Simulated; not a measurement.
# I6S2Rh, r2SCAN: a self-consistent calculation at fixed positions

Program: an electronic-structure code (development build), plane waves with its own PAW datasets. The cell is a known structure type with other elements put in, at an estimated volume. It was generated, and needn't be a real material.

## Input

Lengths are in Å, energies in eV and positions fractional. Keys for the starting density, mixing and convergence are left out.

```yaml
crystal:
  lattice:
    - [4.895013, 0.0, 0.0]
    - [-0.593106, 7.673043, 0.0]
    - [-1.307326, -2.363702, 8.817274]
  atoms:
    - { symbol: I, position: [0.4047, 0.0107, 0.2812] }
    - { symbol: I, position: [0.5953, 0.9893, 0.7188] }
    - { symbol: I, position: [0.2453, 0.306, 0.0546] }
    - { symbol: I, position: [0.7547, 0.694, 0.9454] }
    - { symbol: S, position: [0.1853, 0.2605, 0.2818] }
    - { symbol: S, position: [0.8147, 0.7395, 0.7182] }
    - { symbol: Rh, position: [0.5, 0.5, 0.5] }
    - { symbol: I, position: [0.1953, 0.3581, 0.6589] }
    - { symbol: I, position: [0.8047, 0.6419, 0.3411] }
kpoints:
  mp_grid: { grid: [4, 3, 2], shift: [0.0, 0.5, 0.0] }
magnetization:
  spin_polarized: false
scf:
  occupations: { method: fermi_dirac }
  lower_state_search: "off"
hamiltonian:
  pseudopotentials: { kind: paw }
  xc: r2scan
basis:
  ecutwfc: 500
```

## Result

- Free energy: -53393.0852 eV per cell, -5932.5650 eV per atom (its zero depends on the PAW datasets)
- Energy extrapolated to zero smearing: -53392.9984 eV per cell
- Valence electrons: 131
- k-points at the start of the run: 14
- Spin: not polarised

Electrons near each atom are the smooth valence density's integral over a sphere (radii in Å: I 1.40, S 1.32, Rh 1.40). The spheres may overlap, only waves up to 11 Å⁻¹ are summed, and the values aren't ionic charges.

| Atom | Electrons |
|---|---|
| I 1 | 15.14 |
| I 2 | 15.14 |
| I 3 | 15.15 |
| I 4 | 15.15 |
| S 5 | 5.49 |
| S 6 | 5.49 |
| Rh 7 | 16.03 |
| I 8 | 15.09 |
| I 9 | 15.09 |

Long-wave Fourier components of the smooth valence density, as its integral over the cell times exp(-iG·r), in electrons:

| h k l | d, Å | Re | Im |
|---|---|---|---|
| 0 0 1 | 8.817 | -11.7 | 0.00 |
| 0 1 0 | 7.411 | -15.6 | 0.00 |
| 0 1 -1 | 6.573 | 11.6 | 0.00 |
| 0 1 1 | 5.064 | 8.48 | 0.00 |
| 1 0 0 | 4.813 | -22.9 | 0.00 |
| 1 0 -1 | 4.554 | 22.8 | 0.00 |
| 0 0 2 | 4.409 | -8.23 | 0.00 |
| 0 1 -2 | 4.311 | -6.69 | 0.00 |
| 1 -1 0 | 4.270 | 36.9 | 0.00 |
| 1 0 1 | 3.957 | 3.69 | 0.00 |
| 1 1 -1 | 3.922 | 2.01 | 0.00 |
| 1 -1 1 | 3.845 | -21.9 | 0.00 |
| 1 -1 -1 | 3.840 | 29.9 | 0.00 |
| 1 1 0 | 3.837 | -59.9 | 0.00 |

This state isn't known to be the ground state.
